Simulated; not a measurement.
# LuMn6Sn6, revPBE: a self-consistent calculation at fixed positions

Program: an electronic-structure code (development build), plane waves with its own PAW datasets. The cell is a known structure type with other elements put in, at an estimated volume. It was generated, and needn't be a real material.

## Input

Lengths are in Å, energies in eV and positions fractional. Keys for the starting density, mixing and convergence are left out.

```yaml
crystal:
  lattice:
    - [2.790427, 4.833157, 0.0]
    - [-2.790427, 4.833157, 0.0]
    - [0.0, 0.0, 8.711109]
  atoms:
    - { symbol: Lu, position: [0.0, 0.0, 0.0] }
    - { symbol: Mn, position: [0.5, 0.5, 0.248] }
    - { symbol: Mn, position: [0.5, 0.0, 0.248] }
    - { symbol: Mn, position: [0.0, 0.5, 0.248] }
    - { symbol: Mn, position: [0.0, 0.5, 0.752] }
    - { symbol: Mn, position: [0.5, 0.0, 0.752] }
    - { symbol: Mn, position: [0.5, 0.5, 0.752] }
    - { symbol: Sn, position: [0.3333, 0.3334, 0.5] }
    - { symbol: Sn, position: [0.6666, 0.6667, 0.5] }
    - { symbol: Sn, position: [0.3333, 0.3334, 0.0] }
    - { symbol: Sn, position: [0.6666, 0.6667, 0.0] }
    - { symbol: Sn, position: [0.0, 0.0, 0.344] }
    - { symbol: Sn, position: [0.0, 0.0, 0.656] }
kpoints:
  mp_grid: { grid: [4, 4, 2], shift: [0.0, 0.0, 0.5] }
magnetization:
  spin_polarized: false
scf:
  occupations: { method: gaussian, width: 0.2171 }
  lower_state_search: "off"
hamiltonian:
  pseudopotentials: { kind: paw }
  xc: revpbe
basis:
  ecutwfc: 420
```

## Result

- Free energy: -74333.6866 eV per cell, -5717.9759 eV per atom (its zero depends on the PAW datasets)
- Energy extrapolated to zero smearing: -74333.3295 eV per cell
- Valence electrons: 199
- k-points at the start of the run: 7
- Spin: not polarised

Electrons near each atom are the smooth valence density's integral over a sphere (radii in Å: Lu 1.40, Mn 1.40, Sn 1.40). The spheres may overlap, only waves up to 11 Å⁻¹ are summed, and the values aren't ionic charges.

| Atom | Electrons |
|---|---|
| Lu 1 | 22.81 |
| Mn 2 | 14.49 |
| Mn 3 | 14.49 |
| Mn 4 | 14.49 |
| Mn 5 | 14.49 |
| Mn 6 | 14.49 |
| Mn 7 | 14.49 |
| Sn 8 | 12.40 |
| Sn 9 | 12.40 |
| Sn 10 | 12.51 |
| Sn 11 | 12.51 |
| Sn 12 | 12.34 |
| Sn 13 | 12.34 |

Long-wave Fourier components of the smooth valence density, as its integral over the cell times exp(-iG·r), in electrons:

| h k l | d, Å | Re | Im |
|---|---|---|---|
| 0 0 1 | 8.711 | 10.3 | 0.00 |
| 0 1 0 | 4.833 | -4.67 | 0.01 |
| 1 0 0 | 4.833 | -4.67 | -0.01 |
| 1 1 0 | 4.833 | -4.66 | 0.00 |
| 0 0 2 | 4.356 | -20.4 | 0.00 |
| 0 1 1 | 4.226 | 8.29 | 0.00 |
| 0 1 -1 | 4.226 | 8.29 | 0.00 |
| 1 0 1 | 4.226 | 8.29 | 0.00 |
| 1 0 -1 | 4.226 | 8.29 | 0.00 |
| 1 1 1 | 4.226 | 8.29 | 0.00 |
| 1 1 -1 | 4.226 | 8.29 | 0.00 |
| 0 1 2 | 3.236 | 15.7 | 0.01 |
| 0 1 -2 | 3.236 | 15.7 | 0.01 |
| 1 0 2 | 3.236 | 15.7 | -0.01 |

This state isn't known to be the ground state.
